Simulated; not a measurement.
# SbMn3N, a composed functional: a self-consistent calculation at fixed positions

Program: an electronic-structure code (development build), plane waves with its own PAW datasets. The cell is a known structure type with other elements put in, at an estimated volume. It was generated, and needn't be a real material.

## Input

Lengths are in Å, energies in eV and positions fractional. Keys for the starting density, mixing and convergence are left out.

```yaml
crystal:
  lattice:
    - [4.14037988, 0.0, 0.0]
    - [0.0, 4.14037988, 0.0]
    - [0.0, 0.0, 4.14037988]
  atoms:
    - { symbol: Sb, position: [0.0, 0.0, 0.0] }
    - { symbol: Mn, position: [0.0, 0.5, 0.5], spin: 4.5 }
    - { symbol: Mn, position: [0.5, 0.0, 0.5], spin: 4.5 }
    - { symbol: Mn, position: [0.5, 0.5, 0.0], spin: 4.5 }
    - { symbol: "N", position: [0.5, 0.5, 0.5] }
kpoints:
  mp_grid: { grid: [3, 3, 3], shift: [0, 0, 0] }
magnetization:
  spin_polarized: true
scf:
  occupations: { method: fermi_dirac, width: 0.1327 }
hamiltonian:
  pseudopotentials: { kind: paw }
  xc:
    exchange: pbe
    correlation: pbe
    exx: { coeff: 0.32, omega: 0.152 }
basis:
  ecutwfc: 420
```

## Result

The hybrid ran on the mesh above. Its free energy and density were then corrected to a 4×4×4 mesh, by adding the change that a PBE run showed between the two meshes.

- Free energy: -18569.6213 eV per cell, -3713.9243 eV per atom (its zero depends on the PAW datasets)
- Valence electrons: 65
- Spin: collinear
- Total spin moment of the cell: about 4.8 μB

Electrons near each atom are the smooth valence density's integral over a sphere (radii in Å: Sb 1.40, Mn 1.40, N 1.02). The spheres may overlap, only waves up to 11 Å⁻¹ are summed, and the values aren't ionic charges. The spin moments are the program's own, from other spheres that don't overlap.

| Atom | Electrons | Spin moment, μB |
|---|---|---|
| Sb 1 | 13.43 | 0.05 |
| Mn 2 | 14.43 | -3.85 |
| Mn 3 | 14.41 | 3.90 |
| Mn 4 | 14.41 | 3.90 |
| N 5 | 5.08 | 0.01 |

Long-wave Fourier components of the smooth valence density, as its integral over the cell times exp(-iG·r), in electrons:

| h k l | d, Å | Re | Im |
|---|---|---|---|
| 0 0 1 | 4.140 | -5.09 | 0.00 |
| 0 1 0 | 4.140 | -5.09 | 0.00 |
| 1 0 0 | 4.140 | -5.07 | 0.00 |
| 0 1 1 | 2.928 | 1.98 | 0.00 |
| 0 1 -1 | 2.928 | 1.98 | 0.00 |
| 1 0 1 | 2.928 | 1.95 | 0.00 |
| 1 0 -1 | 2.928 | 1.95 | 0.00 |
| 1 1 0 | 2.928 | 1.95 | 0.00 |
| 1 -1 0 | 2.928 | 1.95 | 0.00 |
| 1 1 1 | 2.390 | 30.9 | 0.00 |
| 1 1 -1 | 2.390 | 30.9 | 0.00 |
| 1 -1 1 | 2.390 | 30.9 | 0.00 |
| 1 -1 -1 | 2.390 | 30.9 | 0.00 |
| 0 0 2 | 2.070 | 31.8 | 0.00 |

This state isn't known to be the ground state.
